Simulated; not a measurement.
# Ga2LiRh, PBE: a self-consistent calculation at fixed positions

Program: an electronic-structure code (development build), plane waves with its own PAW datasets. The cell is a known structure type with other elements put in, then strained and with its atoms displaced. It was generated, and needn't be a real material.

## Input

Lengths are in Å, energies in eV and positions fractional. Keys for the starting density, mixing and convergence are left out.

```yaml
crystal:
  lattice:
    - [0.019804, 3.084835, 3.037383]
    - [3.087744, -0.007671, 3.064858]
    - [3.021261, 3.045827, 0.058813]
  atoms:
    - { symbol: Ga, position: [0.229013, 0.212615, 0.30973] }
    - { symbol: Ga, position: [0.755539, 0.758632, 0.705741] }
    - { symbol: Li, position: [0.504459, 0.492392, 0.502799] }
    - { symbol: Rh, position: [0.001297, 0.97396, 0.028656] }
kpoints:
  mp_grid: { grid: [5, 5, 5], shift: [0.0, 0.5, 0.0] }
magnetization:
  spin_polarized: false
scf:
  occupations: { method: fermi_dirac }
  lower_state_search: "off"
hamiltonian:
  pseudopotentials: { kind: paw }
  xc: pbe
basis:
  ecutwfc: 420
```

## Result

- Free energy: -14175.4490 eV per cell, -3543.8622 eV per atom (its zero depends on the PAW datasets)
- Energy extrapolated to zero smearing: -14175.4214 eV per cell
- Valence electrons: 46
- k-points at the start of the run: 63
- Spin: not polarised

Electrons near each atom are the smooth valence density's integral over a sphere (radii in Å: Ga 1.40, Li 1.40, Rh 1.40). The spheres may overlap, only waves up to 11 Å⁻¹ are summed, and the values aren't ionic charges.

| Atom | Electrons |
|---|---|
| Ga 1 | 12.16 |
| Ga 2 | 12.22 |
| Li 3 | 3.10 |
| Rh 4 | 16.45 |

Long-wave Fourier components of the smooth valence density, as its integral over the cell times exp(-iG·r), in electrons:

| h k l | d, Å | Re | Im |
|---|---|---|---|
| 0 1 0 | 3.555 | 12.8 | 2.16 |
| 1 1 1 | 3.543 | 12.0 | -0.14 |
| 1 0 0 | 3.512 | 11.7 | 0.04 |
| 0 0 1 | 3.453 | 3.48 | -1.83 |
| 1 0 1 | 3.069 | -5.17 | -2.15 |
| 0 1 1 | 3.043 | -5.19 | -0.88 |
| 1 1 0 | 3.021 | -5.01 | -0.75 |
| 1 -1 0 | 2.178 | 23.7 | -2.01 |
| 1 2 1 | 2.175 | 23.5 | 3.76 |
| 2 1 1 | 2.164 | 23.5 | 1.75 |
| 1 1 2 | 2.144 | 21.9 | -0.96 |
| 0 1 -1 | 2.141 | 21.2 | 4.36 |
| 1 0 -1 | 2.114 | 21.7 | 2.50 |
| 0 2 1 | 1.856 | 4.86 | 0.80 |

This state isn't known to be the ground state.
